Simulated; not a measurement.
# PdI3Eu, r2SCAN: a self-consistent calculation at fixed positions

Program: an electronic-structure code (development build), plane waves with its own PAW datasets. The cell is a known structure type with other elements put in, at an estimated volume. It was generated, and needn't be a real material.

## Input

Lengths are in Å, energies in eV and positions fractional. Keys for the starting density, mixing and convergence are left out.

```yaml
crystal:
  lattice:
    - [5.323244, 0.0, 0.0]
    - [0.0, 5.323244, 0.0]
    - [0.0, 0.0, 5.323244]
  atoms:
    - { symbol: Pd, position: [0.0, 0.0, 0.0] }
    - { symbol: I, position: [0.5, 0.0, 0.0] }
    - { symbol: I, position: [0.0, 0.5, 0.0] }
    - { symbol: I, position: [0.0, 0.0, 0.5] }
    - { symbol: Eu, position: [0.5, 0.5, 0.5] }
kpoints:
  mp_grid: { grid: [4, 4, 4], shift: [0.0, 0.0, 0.0] }
magnetization:
  spin_polarized: false
scf:
  occupations: { method: gaussian, width: 0.0719 }
  lower_state_search: "off"
hamiltonian:
  pseudopotentials: { kind: paw }
  xc: r2scan
basis:
  ecutwfc: 500
```

## Result

- Free energy: -38345.4486 eV per cell, -7669.0897 eV per atom (its zero depends on the PAW datasets)
- Energy extrapolated to zero smearing: -38345.4137 eV per cell
- Valence electrons: 86
- k-points at the start of the run: 10
- Spin: not polarised

Electrons near each atom are the smooth valence density's integral over a sphere (radii in Å: Pd 1.40, I 1.40, Eu 1.40). The spheres may overlap, only waves up to 11 Å⁻¹ are summed, and the values aren't ionic charges.

| Atom | Electrons |
|---|---|
| Pd 1 | 17.57 |
| I 2 | 15.21 |
| I 3 | 15.21 |
| I 4 | 15.21 |
| Eu 5 | 14.63 |

Long-wave Fourier components of the smooth valence density, as its integral over the cell times exp(-iG·r), in electrons:

| h k l | d, Å | Re | Im |
|---|---|---|---|
| 0 0 1 | 5.323 | 16.2 | 0.00 |
| 0 1 0 | 5.323 | 16.2 | 0.00 |
| 1 0 0 | 5.323 | 16.2 | 0.00 |
| 0 1 1 | 3.764 | 12.9 | 0.00 |
| 0 1 -1 | 3.764 | 12.9 | 0.00 |
| 1 0 1 | 3.764 | 12.9 | 0.00 |
| 1 0 -1 | 3.764 | 12.9 | 0.00 |
| 1 1 0 | 3.764 | 12.9 | 0.00 |
| 1 -1 0 | 3.764 | 12.9 | 0.00 |
| 1 1 1 | 3.073 | -29.0 | 0.00 |
| 1 1 -1 | 3.073 | -29.0 | 0.00 |
| 1 -1 1 | 3.073 | -29.0 | 0.00 |
| 1 -1 -1 | 3.073 | -29.0 | 0.00 |
| 0 0 2 | 2.662 | 46.4 | 0.00 |

A later search on this cell and these settings reached a state 65 meV per atom lower, so the state above isn't the ground state.
